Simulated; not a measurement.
# H3PtNa2, B3LYP5: a self-consistent calculation at fixed positions

Program: an electronic-structure code (development build), plane waves with its own PAW datasets. The cell is a crystal's, with a point defect. It was generated, and needn't be a real material.

## Input

Lengths are in Å, energies in eV and positions fractional. Keys for the starting density, mixing and convergence are left out.

```yaml
crystal:
  lattice:
    - [-2.705951, 2.690279, 3.450216]
    - [2.598393, -2.636445, 3.325138]
    - [2.689397, 2.619891, -3.408495]
  atoms:
    - { symbol: H, position: [0.21267, 0.78704, 0.025683] }
    - { symbol: H, position: [0.811045, 0.796037, 0.579727] }
    - { symbol: H, position: [0.830331, 0.218671, 0.019878] }
    - { symbol: Pt, position: [0.002711, 0.031981, 0.039843] }
    - { symbol: Na, position: [0.743067, 0.24281, 0.503036] }
    - { symbol: Na, position: [0.178312, 0.711925, 0.408182] }
kpoints:
  mp_grid: { grid: [3, 3, 3], shift: [0, 0, 0] }
magnetization:
  spin_polarized: false
scf:
  occupations: { method: fermi_dirac }
hamiltonian:
  pseudopotentials: { kind: paw }
  xc: b3lyp5
basis:
  ecutwfc: 420
```

## Result

The hybrid ran on the mesh above. Its free energy and density were then corrected to a 4×5×5 mesh, by adding the change that a BLYP run showed between the two meshes.

- Free energy: -15553.5119 eV per cell, -2592.2520 eV per atom (its zero depends on the PAW datasets)
- Valence electrons: 39
- k-points at the start of the run: 14
- Spin: not polarised

Electrons near each atom are the smooth valence density's integral over a sphere (radii in Å: H 0.66, Pt 1.40, Na 1.40). The spheres may overlap, only waves up to 11 Å⁻¹ are summed, and the values aren't ionic charges.

| Atom | Electrons |
|---|---|
| H 1 | 0.71 |
| H 2 | 0.64 |
| H 3 | 1.01 |
| Pt 4 | 17.42 |
| Na 5 | 8.25 |
| Na 6 | 8.33 |

Long-wave Fourier components of the smooth valence density, as its integral over the cell times exp(-iG·r), in electrons:

| h k l | d, Å | Re | Im |
|---|---|---|---|
| 1 0 -1 | 4.232 | 15.6 | 2.31 |
| 1 0 0 | 4.211 | 17.7 | 1.17 |
| 0 1 -1 | 4.147 | 11.3 | 0.33 |
| 0 1 0 | 4.104 | 12.6 | -2.12 |
| 1 -1 0 | 3.757 | -2.16 | 1.02 |
| 0 0 1 | 3.735 | 0.28 | -6.90 |
| 1 1 -1 | 3.386 | 0.47 | -1.28 |
| 1 -1 1 | 2.655 | 18.7 | 4.47 |
| 1 -1 -1 | 2.643 | 19.2 | 1.58 |
| 2 0 -1 | 2.558 | 20.6 | 4.56 |
| 1 1 -2 | 2.523 | 20.9 | 0.48 |
| 1 1 0 | 2.495 | 20.2 | 2.74 |
| 0 2 -1 | 2.474 | 20.1 | -1.46 |
| 2 -1 0 | 2.264 | 3.60 | 0.80 |

This state isn't known to be the ground state.
